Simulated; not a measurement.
# Br2O5Sr3Co2, a composed functional: a self-consistent calculation at fixed positions

Program: an electronic-structure code (development build), plane waves with its own PAW datasets. The cell is a known structure type with other elements put in, at an estimated volume. It was generated, and needn't be a real material.

## Input

Lengths are in Å, energies in eV and positions fractional. Keys for the starting density, mixing and convergence are left out.

```yaml
crystal:
  lattice:
    - [0.0, 4.013794, 0.0]
    - [4.013794, 0.0, 0.0]
    - [2.006897, 2.006897, -12.310357]
  atoms:
    - { symbol: Br, position: [0.29469, 0.29469, 0.41062] }
    - { symbol: Br, position: [0.70531, 0.70531, 0.58938] }
    - { symbol: O, position: [0.5, 0.5, 0.0] }
    - { symbol: Sr, position: [0.0, 0.0, 0.0] }
    - { symbol: Sr, position: [0.15723, 0.15723, 0.68554] }
    - { symbol: Sr, position: [0.84277, 0.84277, 0.31446] }
    - { symbol: Co, position: [0.4219, 0.4219, 0.1562] }
    - { symbol: Co, position: [0.5781, 0.5781, 0.8438] }
    - { symbol: O, position: [0.0899, 0.5899, 0.8202] }
    - { symbol: O, position: [0.5899, 0.0899, 0.8202] }
    - { symbol: O, position: [0.9101, 0.4101, 0.1798] }
    - { symbol: O, position: [0.4101, 0.9101, 0.1798] }
kpoints:
  mp_grid: { grid: [5, 5, 2], shift: [0.0, 0.0, 0.0] }
magnetization:
  spin_polarized: false
scf:
  occupations: { method: cold, width: 0.2525 }
  lower_state_search: "off"
hamiltonian:
  pseudopotentials: { kind: paw }
  xc: { exchange: r2scan, correlation: pbe }
basis:
  ecutwfc: 500
```

## Result

- Free energy: -29365.1251 eV per cell, -2447.0938 eV per atom (its zero depends on the PAW datasets)
- Energy extrapolated to zero smearing: -29365.1841 eV per cell
- Valence electrons: 108
- k-points at the start of the run: 18
- Spin: not polarised

Electrons near each atom are the smooth valence density's integral over a sphere (radii in Å: Br 1.40, O 0.95, Sr 1.40, Co 1.39). The spheres may overlap, only waves up to 11 Å⁻¹ are summed, and the values aren't ionic charges.

| Atom | Electrons |
|---|---|
| Br 1 | 6.25 |
| Br 2 | 6.25 |
| O 3 | 5.67 |
| Sr 4 | 7.91 |
| Sr 5 | 8.05 |
| Sr 6 | 8.05 |
| Co 7 | 16.71 |
| Co 8 | 16.71 |
| O 9 | 5.66 |
| O 10 | 5.66 |
| O 11 | 5.66 |
| O 12 | 5.66 |

Long-wave Fourier components of the smooth valence density, as its integral over the cell times exp(-iG·r), in electrons:

| h k l | d, Å | Re | Im |
|---|---|---|---|
| 0 0 1 | 12.310 | 25.3 | 0.00 |
| 0 0 2 | 6.155 | -18.8 | 0.00 |
| 0 0 3 | 4.104 | -23.8 | 0.00 |
| 0 1 0 | 3.962 | -19.2 | 0.00 |
| 0 1 1 | 3.962 | -19.2 | 0.00 |
| 1 0 0 | 3.962 | -19.2 | 0.00 |
| 1 0 1 | 3.962 | -19.2 | 0.00 |
| 0 1 2 | 3.606 | -7.44 | 0.00 |
| 0 1 -1 | 3.606 | -7.44 | 0.00 |
| 1 0 2 | 3.606 | -7.44 | 0.00 |
| 1 0 -1 | 3.606 | -7.44 | 0.00 |
| 0 1 3 | 3.111 | 15.5 | 0.00 |
| 0 1 -2 | 3.111 | 15.5 | 0.00 |
| 1 0 3 | 3.111 | 15.5 | 0.00 |

This state isn't known to be the ground state.
